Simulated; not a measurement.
# Mg2Fe4O8, PBE: a self-consistent calculation at fixed positions

Program: an electronic-structure code (development build), plane waves with its own PAW datasets. The cell matches entry 1011245 of the Crystallography Open Database, at 0.976 times its volume per atom.

## Input

Lengths are in Å, energies in eV and positions fractional. Keys for the starting density, mixing and convergence are left out.

```yaml
crystal:
  lattice:
    - [0.0, 4.146833, 4.146833]
    - [4.146833, 0.0, 4.146833]
    - [4.146833, 4.146833, 0.0]
  atoms:
    - { symbol: Mg, position: [0.0, 0.0, 0.0] }
    - { symbol: Mg, position: [0.25, 0.25, 0.25] }
    - { symbol: Fe, position: [0.625, 0.625, 0.625] }
    - { symbol: Fe, position: [0.125, 0.625, 0.625] }
    - { symbol: Fe, position: [0.625, 0.625, 0.125] }
    - { symbol: Fe, position: [0.625, 0.125, 0.625] }
    - { symbol: O, position: [0.375, 0.375, 0.375] }
    - { symbol: O, position: [0.375, 0.875, 0.875] }
    - { symbol: O, position: [0.375, 0.375, 0.875] }
    - { symbol: O, position: [0.875, 0.375, 0.875] }
    - { symbol: O, position: [0.875, 0.375, 0.375] }
    - { symbol: O, position: [0.875, 0.875, 0.875] }
    - { symbol: O, position: [0.375, 0.875, 0.375] }
    - { symbol: O, position: [0.875, 0.875, 0.375] }
kpoints:
  mp_grid: { grid: [4, 4, 4], shift: [0.0, 0.0, 0.0] }
magnetization:
  spin_polarized: false
scf:
  occupations: { method: methfessel_paxton, width: 0.1777 }
  lower_state_search: "off"
hamiltonian:
  pseudopotentials: { kind: paw }
  xc: pbe
basis:
  ecutwfc: 420
```

## Result

- Free energy: -26306.6933 eV per cell, -1879.0495 eV per atom (its zero depends on the PAW datasets)
- Energy extrapolated to zero smearing: -26306.6655 eV per cell
- Valence electrons: 132
- k-points at the start of the run: 8
- Spin: not polarised

Electrons near each atom are the smooth valence density's integral over a sphere (radii in Å: Mg 1.40, Fe 1.40, O 0.95). The spheres may overlap, only waves up to 11 Å⁻¹ are summed, and the values aren't ionic charges.

| Atom | Electrons |
|---|---|
| Mg 1 | 11.17 |
| Mg 2 | 11.17 |
| Fe 3 | 15.82 |
| Fe 4 | 15.82 |
| Fe 5 | 15.82 |
| Fe 6 | 15.82 |
| O 7 | 5.67 |
| O 8 | 5.67 |
| O 9 | 5.67 |
| O 10 | 5.67 |
| O 11 | 5.67 |
| O 12 | 5.67 |
| O 13 | 5.67 |
| O 14 | 5.67 |

Long-wave Fourier components of the smooth valence density, as its integral over the cell times exp(-iG·r), in electrons:

| h k l | d, Å | Re | Im |
|---|---|---|---|
| 0 0 1 | 4.788 | -10.9 | 10.9 |
| 0 1 0 | 4.788 | -10.9 | 10.9 |
| 1 0 0 | 4.788 | -10.9 | 10.9 |
| 1 1 1 | 4.788 | -10.9 | -10.9 |
| 1 2 1 | 2.932 | 14.1 | 0.00 |
| 2 1 1 | 2.932 | 14.1 | 0.00 |
| 0 1 -1 | 2.932 | 14.1 | 0.00 |
| 1 0 -1 | 2.932 | 14.1 | 0.00 |
| 1 1 2 | 2.932 | 14.1 | 0.00 |
| 1 -1 0 | 2.932 | 14.1 | 0.00 |
| 0 1 2 | 2.501 | 20.9 | 20.9 |
| 0 2 1 | 2.501 | 20.9 | 20.9 |
| 1 0 2 | 2.501 | 20.9 | 20.9 |
| 1 1 -1 | 2.501 | 20.9 | -20.9 |

This state isn't known to be the ground state.
